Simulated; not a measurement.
# Cr2Sb2, PBEsol with spin-orbit coupling: a self-consistent calculation at fixed positions

Program: an electronic-structure code (development build), plane waves with its own PAW datasets. The cell is strained, with displaced atoms. It was generated, and needn't be a real material.

## Input

Lengths are in Å, energies in eV and positions fractional. Keys for the starting density, mixing and convergence are left out.

```yaml
crystal:
  lattice:
    - [1.989268, 3.487799, -0.178007]
    - [-1.956636, 3.468959, -0.075473]
    - [-0.13578, -0.193799, 5.186865]
  atoms:
    - { symbol: Cr, position: [0.986468, 0.008447, 0.999435], spin: 3, spin_axis: [0.97213, -0.22989, -0.04597] }
    - { symbol: Cr, position: [0.997966, 0.000789, 0.493518], spin: 3, spin_axis: [0.97213, -0.22989, -0.04597] }
    - { symbol: Sb, position: [0.35103, 0.319524, 0.258528] }
    - { symbol: Sb, position: [0.664438, 0.661279, 0.74571] }
kpoints:
  mp_grid: { grid: [5, 5, 4], shift: [0.0, 0.0, 0.5] }
magnetization:
  noncollinear: true
  spin_orbit: true
scf:
  occupations: { method: fermi_dirac }
hamiltonian:
  pseudopotentials: { kind: paw_fr }
  xc: pbesol
basis:
  ecutwfc: 420
```

## Result

- Free energy: -19518.6673 eV per cell, -4879.6668 eV per atom (its zero depends on the PAW datasets)
- Energy extrapolated to zero smearing: -19518.6363 eV per cell
- Valence electrons: 58
- k-points at the start of the run: 100
- Spin: spinor wavefunctions
- Total spin moment of the cell: about (0.0, 0.0, -0.1) μB

Electrons near each atom are the smooth valence density's integral over a sphere (radii in Å: Cr 1.40, Sb 1.40). The spheres may overlap, only waves up to 11 Å⁻¹ are summed, and the values aren't ionic charges. The spin moments are the program's own, under a smooth weight round each atom that overlaps its neighbours', so an atom can show some of a neighbour's spin and they needn't add up to the total.

| Atom | Electrons | Spin moment (x, y, z), μB |
|---|---|---|
| Cr 1 | 13.64 | 0.08, 0.05, -2.17 |
| Cr 2 | 13.76 | -0.07, -0.04, 2.07 |
| Sb 3 | 13.44 | 0.00, 0.00, 0.01 |
| Sb 4 | 13.42 | 0.00, 0.00, 0.01 |

Long-wave Fourier components of the smooth valence density, as the integral over the cell of the density times exp(-iG·r), in electrons:

| h k l | d, Å | Re | Im |
|---|---|---|---|
| 0 0 1 | 5.171 | -0.98 | -0.44 |
| 1 1 0 | 3.471 | 11.3 | 0.30 |
| 1 0 0 | 3.438 | 9.53 | 1.54 |
| 0 1 0 | 3.418 | 11.0 | -1.17 |
| 1 1 -1 | 2.985 | -15.3 | 0.20 |
| 1 0 -1 | 2.977 | 15.0 | 0.51 |
| 0 1 1 | 2.863 | -14.6 | -1.48 |
| 0 1 -1 | 2.840 | 15.1 | 1.02 |
| 1 1 1 | 2.789 | 15.0 | -0.15 |
| 1 0 1 | 2.761 | -13.3 | 1.14 |
| 0 0 2 | 2.586 | 1.19 | 1.17 |
| 1 0 -2 | 2.152 | 20.4 | -0.07 |
| 1 1 -2 | 2.151 | 21.1 | -0.08 |
| 0 1 2 | 2.071 | 20.3 | 0.42 |

This state isn't known to be the ground state.
